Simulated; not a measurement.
# I2N2Ca4, r2SCAN: a self-consistent calculation at fixed positions

Program: an electronic-structure code (development build), plane waves with its own PAW datasets. The cell is a slab in vacuum. It was generated, and needn't be a real material.

## Input

Lengths are in Å, energies in eV and positions fractional. Keys for the starting density, mixing and convergence are left out.

```yaml
crystal:
  lattice:
    - [3.89728, 0.0, 0.0]
    - [1.949616, 3.369458, 0.0]
    - [0.0, 0.0, 33.233303]
  atoms:
    - { symbol: I, position: [0.41031, 0.31788, 0.399149] }
    - { symbol: I, position: [0.644297, 0.758826, 0.06714] }
    - { symbol: "N", position: [0.869363, 0.997834, 0.543909] }
    - { symbol: "N", position: [0.000883, 0.131959, 0.217809] }
    - { symbol: Ca, position: [0.431356, 0.373868, 0.614803] }
    - { symbol: Ca, position: [0.582739, 0.680778, 0.270802] }
    - { symbol: Ca, position: [0.363462, 0.339673, 0.174743] }
    - { symbol: Ca, position: [0.64121, 0.629382, 0.504394] }
kpoints:
  mp_grid: { grid: [5, 5, 1], shift: [0.0, 0.5, 0.0] }
magnetization:
  spin_polarized: false
scf:
  occupations: { method: fermi_dirac, width: 0.0362 }
  lower_state_search: "off"
hamiltonian:
  pseudopotentials: { kind: paw }
  xc: r2scan
basis:
  ecutwfc: 500
```

## Result

- Free energy: -23113.8581 eV per cell, -2889.2323 eV per atom (its zero depends on the PAW datasets)
- Energy extrapolated to zero smearing: -23113.8407 eV per cell
- Valence electrons: 84
- k-points at the start of the run: 13
- Spin: not polarised

Electrons near each atom are the smooth valence density's integral over a sphere (radii in Å: I 1.40, N 1.02, Ca 1.40). The spheres may overlap, only waves up to 11 Å⁻¹ are summed, and the values aren't ionic charges.

| Atom | Electrons |
|---|---|
| I 1 | 15.01 |
| I 2 | 14.95 |
| N 3 | 4.47 |
| N 4 | 4.54 |
| Ca 5 | 8.24 |
| Ca 6 | 8.30 |
| Ca 7 | 8.34 |
| Ca 8 | 8.36 |

Long-wave Fourier components of the smooth valence density, as the integral over the cell of the density times exp(-iG·r), in electrons:

| h k l | d, Å | Re | Im |
|---|---|---|---|
| 0 0 1 | 33.233 | -16.1 | -32.3 |
| 0 0 2 | 16.617 | 11.7 | -16.6 |
| 0 0 3 | 11.078 | -5.82 | -4.63 |
| 0 0 4 | 8.308 | -3.97 | -6.73 |
| 0 0 5 | 6.647 | 10.9 | -13.6 |
| 0 0 6 | 5.539 | -18.8 | -17.5 |
| 0 0 7 | 4.748 | -15.4 | 7.67 |
| 0 0 8 | 4.154 | 0.18 | -16.1 |
| 0 0 9 | 3.693 | -36.1 | 20.6 |
| 1 1 0 | 3.374 | -6.38 | 4.01 |
| 1 0 0 | 3.373 | -28.2 | 6.26 |
| 0 1 0 | 3.369 | -11.7 | -1.36 |
| 1 1 1 | 3.357 | -14.6 | -6.55 |
| 1 1 -1 | 3.357 | -6.44 | -18.8 |

This state isn't known to be the ground state.
